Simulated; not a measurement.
# Hg2La2Cs2Se6, r2SCAN: a self-consistent calculation at fixed positions

Program: an electronic-structure code (development build), plane waves with its own PAW datasets. The cell is strained, with displaced atoms. It was generated, and needn't be a real material.

## Input

Lengths are in Å, energies in eV and positions fractional. Keys for the starting density, mixing and convergence are left out.

```yaml
crystal:
  lattice:
    - [4.523995, -0.0259, -0.053466]
    - [2.308286, -7.570518, -0.086477]
    - [0.138581, -0.086648, -11.548848]
  atoms:
    - { symbol: Hg, position: [0.442387, 0.094927, 0.744615] }
    - { symbol: Hg, position: [0.536129, 0.896908, 0.239681] }
    - { symbol: La, position: [0.976575, 0.004256, 0.996397] }
    - { symbol: La, position: [0.984689, 0.011143, 0.49496] }
    - { symbol: Cs, position: [0.72174, 0.516044, 0.760058] }
    - { symbol: Cs, position: [0.242593, 0.500473, 0.244393] }
    - { symbol: Se, position: [0.367862, 0.250782, 0.9545] }
    - { symbol: Se, position: [0.607659, 0.737529, 0.444225] }
    - { symbol: Se, position: [0.627697, 0.765015, 0.050323] }
    - { symbol: Se, position: [0.373906, 0.241516, 0.551051] }
    - { symbol: Se, position: [0.054544, 0.875008, 0.746988] }
    - { symbol: Se, position: [0.933347, 0.13654, 0.246542] }
kpoints:
  mp_grid: { grid: [4, 3, 2], shift: [0.0, 0.0, 0.5] }
magnetization:
  spin_polarized: false
scf:
  occupations: { method: fermi_dirac, width: 0.1403 }
  lower_state_search: "off"
hamiltonian:
  pseudopotentials: { kind: paw }
  xc: r2scan
basis:
  ecutwfc: 500
```

## Result

- Free energy: -84443.2150 eV per cell, -7036.9346 eV per atom (its zero depends on the PAW datasets)
- Energy extrapolated to zero smearing: -84443.2146 eV per cell
- Valence electrons: 176
- k-points at the start of the run: 12
- Spin: not polarised

Electrons near each atom are the smooth valence density's integral over a sphere (radii in Å: Hg 1.40, La 1.40, Cs 1.40, Se 1.40). The spheres may overlap, only waves up to 11 Å⁻¹ are summed, and the values aren't ionic charges.

| Atom | Electrons |
|---|---|
| Hg 1 | 18.62 |
| Hg 2 | 18.66 |
| La 3 | 8.17 |
| La 4 | 8.14 |
| Cs 5 | 6.68 |
| Cs 6 | 6.70 |
| Se 7 | 15.08 |
| Se 8 | 15.03 |
| Se 9 | 15.21 |
| Se 10 | 15.17 |
| Se 11 | 15.08 |
| Se 12 | 15.06 |

Long-wave Fourier components of the smooth valence density, as its integral over the cell times exp(-iG·r), in electrons:

| h k l | d, Å | Re | Im |
|---|---|---|---|
| 0 0 1 | 11.545 | 1.78 | -0.99 |
| 0 1 0 | 7.556 | 54.6 | -0.18 |
| 0 1 1 | 6.367 | 18.2 | 2.40 |
| 0 1 -1 | 6.279 | -15.4 | -0.60 |
| 0 0 2 | 5.773 | -13.8 | -3.37 |
| 0 1 2 | 4.621 | -20.4 | -6.93 |
| 0 1 -2 | 4.554 | -18.6 | 2.62 |
| 1 1 0 | 4.347 | -30.2 | -3.20 |
| 1 0 0 | 4.319 | -31.1 | -1.01 |
| 1 1 1 | 4.105 | -25.7 | 1.82 |
| 1 0 1 | 4.070 | 20.9 | 2.59 |
| 1 1 -1 | 4.032 | 19.5 | 2.85 |
| 1 0 -1 | 4.021 | -19.5 | 1.10 |
| 0 0 3 | 3.849 | -0.61 | -1.58 |

This state isn't known to be the ground state.
